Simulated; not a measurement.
# Ir2Nd2I8, a composed functional: a self-consistent calculation at fixed positions

Program: an electronic-structure code (development build), plane waves with its own PAW datasets. The cell is a known structure type with other elements put in, then strained and with its atoms displaced. It was generated, and needn't be a real material.

## Input

Lengths are in Å, energies in eV and positions fractional. Keys for the starting density, mixing and convergence are left out.

```yaml
crystal:
  lattice:
    - [-1.461705, -0.223895, 8.184762]
    - [7.08028, 0.03252, 0.152995]
    - [2.841953, 7.087687, 3.98012]
  atoms:
    - { symbol: Ir, position: [0.485674, 0.739878, 0.007061] }
    - { symbol: Ir, position: [0.506319, 0.261457, 0.992432] }
    - { symbol: Nd, position: [0.141046, 0.896959, 0.724648] }
    - { symbol: Nd, position: [0.863132, 0.103121, 0.267265] }
    - { symbol: I, position: [0.794756, 0.703763, 0.650004] }
    - { symbol: I, position: [0.560131, 0.137093, 0.657711] }
    - { symbol: I, position: [0.212808, 0.298967, 0.358677] }
    - { symbol: I, position: [0.426861, 0.869719, 0.358592] }
    - { symbol: I, position: [0.737976, 0.525112, 0.126782] }
    - { symbol: I, position: [0.141775, 0.880671, 0.114755] }
    - { symbol: I, position: [0.256748, 0.493201, 0.884748] }
    - { symbol: I, position: [0.872478, 0.141746, 0.871575] }
kpoints:
  mp_grid: { grid: [3, 3, 3], shift: [0.0, 0.0, 0.0] }
magnetization:
  spin_polarized: false
scf:
  occupations: { method: fermi_dirac }
  lower_state_search: "off"
hamiltonian:
  pseudopotentials: { kind: paw }
  xc: { exchange: { rpbe: 0.65, rpw86: 0.35 }, correlation: pbe }
basis:
  ecutwfc: 420
```

## Result

- Free energy: -98956.0179 eV per cell, -8246.3348 eV per atom (its zero depends on the PAW datasets)
- Energy extrapolated to zero smearing: -98955.1573 eV per cell
- Valence electrons: 198
- k-points at the start of the run: 14
- Spin: not polarised

Electrons near each atom are the smooth valence density's integral over a sphere (radii in Å: Ir 1.40, Nd 1.40, I 1.40). The spheres may overlap, only waves up to 11 Å⁻¹ are summed, and the values aren't ionic charges.

| Atom | Electrons |
|---|---|
| Ir 1 | 15.44 |
| Ir 2 | 15.43 |
| Nd 3 | 11.43 |
| Nd 4 | 11.41 |
| I 5 | 15.07 |
| I 6 | 15.05 |
| I 7 | 15.07 |
| I 8 | 15.07 |
| I 9 | 15.06 |
| I 10 | 15.08 |
| I 11 | 15.07 |
| I 12 | 15.09 |

Long-wave Fourier components of the smooth valence density, as its integral over the cell times exp(-iG·r), in electrons:

| h k l | d, Å | Re | Im |
|---|---|---|---|
| 1 0 0 | 7.292 | -17.2 | -3.25 |
| 0 0 1 | 7.176 | 35.0 | 1.56 |
| 1 0 1 | 6.967 | -18.0 | 0.40 |
| 0 1 1 | 6.290 | -17.1 | 0.77 |
| 0 1 0 | 6.288 | 17.7 | -0.06 |
| 1 -1 0 | 5.783 | 1.23 | -1.78 |
| 1 1 1 | 4.960 | 5.41 | -0.31 |
| 1 -1 -1 | 4.588 | -2.05 | 3.06 |
| 1 -1 1 | 4.422 | 5.17 | -1.26 |
| 1 0 -1 | 4.231 | 3.90 | -1.11 |
| 1 1 0 | 4.142 | 11.7 | -2.39 |
| 2 0 1 | 4.103 | 11.7 | 2.14 |
| 1 0 2 | 4.041 | 5.84 | -6.10 |
| 1 1 2 | 4.021 | -10.5 | -0.35 |

This state isn't known to be the ground state.
